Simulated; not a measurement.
# Se2Au2, a composed functional: a self-consistent calculation at fixed positions

Program: an electronic-structure code (development build), plane waves with its own PAW datasets. The cell is disordered. It was generated, and needn't be a real material.

## Input

Lengths are in Å, energies in eV and positions fractional. Keys for the starting density, mixing and convergence are left out.

```yaml
crystal:
  lattice:
    - [4.967604, 0.205581, -0.700447]
    - [-0.444314, 4.212737, -1.231535]
    - [-0.641013, 0.440547, 4.436722]
  atoms:
    - { symbol: Se, position: [0.864758, 0.642356, 0.959297] }
    - { symbol: Se, position: [0.913971, 0.084388, 0.593999] }
    - { symbol: Au, position: [0.316966, 0.514268, 0.49885] }
    - { symbol: Au, position: [0.403817, 0.958105, 0.088692] }
kpoints:
  mp_grid: { grid: [4, 4, 4], shift: [0.0, 0.5, 0.5] }
magnetization:
  spin_polarized: false
scf:
  occupations: { method: fermi_dirac }
  lower_state_search: "off"
hamiltonian:
  pseudopotentials: { kind: paw }
  xc: { exchange: r2scan, correlation: pbe }
basis:
  ecutwfc: 500
```

## Result

- Free energy: -37276.4059 eV per cell, -9319.1015 eV per atom (its zero depends on the PAW datasets)
- Energy extrapolated to zero smearing: -37276.3704 eV per cell
- Valence electrons: 70
- k-points at the start of the run: 32
- Spin: not polarised

Electrons near each atom are the smooth valence density's integral over a sphere (radii in Å: Se 1.40, Au 1.40). The spheres may overlap, only waves up to 11 Å⁻¹ are summed, and the values aren't ionic charges.

| Atom | Electrons |
|---|---|
| Se 1 | 14.74 |
| Se 2 | 14.72 |
| Au 3 | 17.64 |
| Au 4 | 17.64 |

Long-wave Fourier components of the smooth valence density, as the integral over the cell of the density times exp(-iG·r), in electrons:

| h k l | d, Å | Re | Im |
|---|---|---|---|
| 1 0 0 | 4.816 | 1.26 | -6.02 |
| 0 1 0 | 4.338 | 2.61 | 8.74 |
| 0 0 1 | 4.261 | -0.50 | 2.51 |
| 1 0 -1 | 3.760 | 5.18 | -4.31 |
| 0 1 -1 | 3.357 | 5.23 | 18.0 |
| 1 -1 0 | 3.344 | -0.38 | 6.59 |
| 1 1 0 | 3.115 | -1.90 | 1.92 |
| 1 1 -1 | 2.999 | -26.7 | -24.7 |
| 1 0 1 | 2.821 | -12.3 | 19.4 |
| 0 1 1 | 2.798 | 8.71 | 11.4 |
| 1 -1 -1 | 2.706 | -10.1 | -38.4 |
| 1 -1 1 | 2.561 | -17.5 | -20.6 |
| 2 0 0 | 2.408 | 0.20 | 32.8 |
| 2 0 -1 | 2.407 | 6.46 | 2.15 |

This state isn't known to be the ground state.
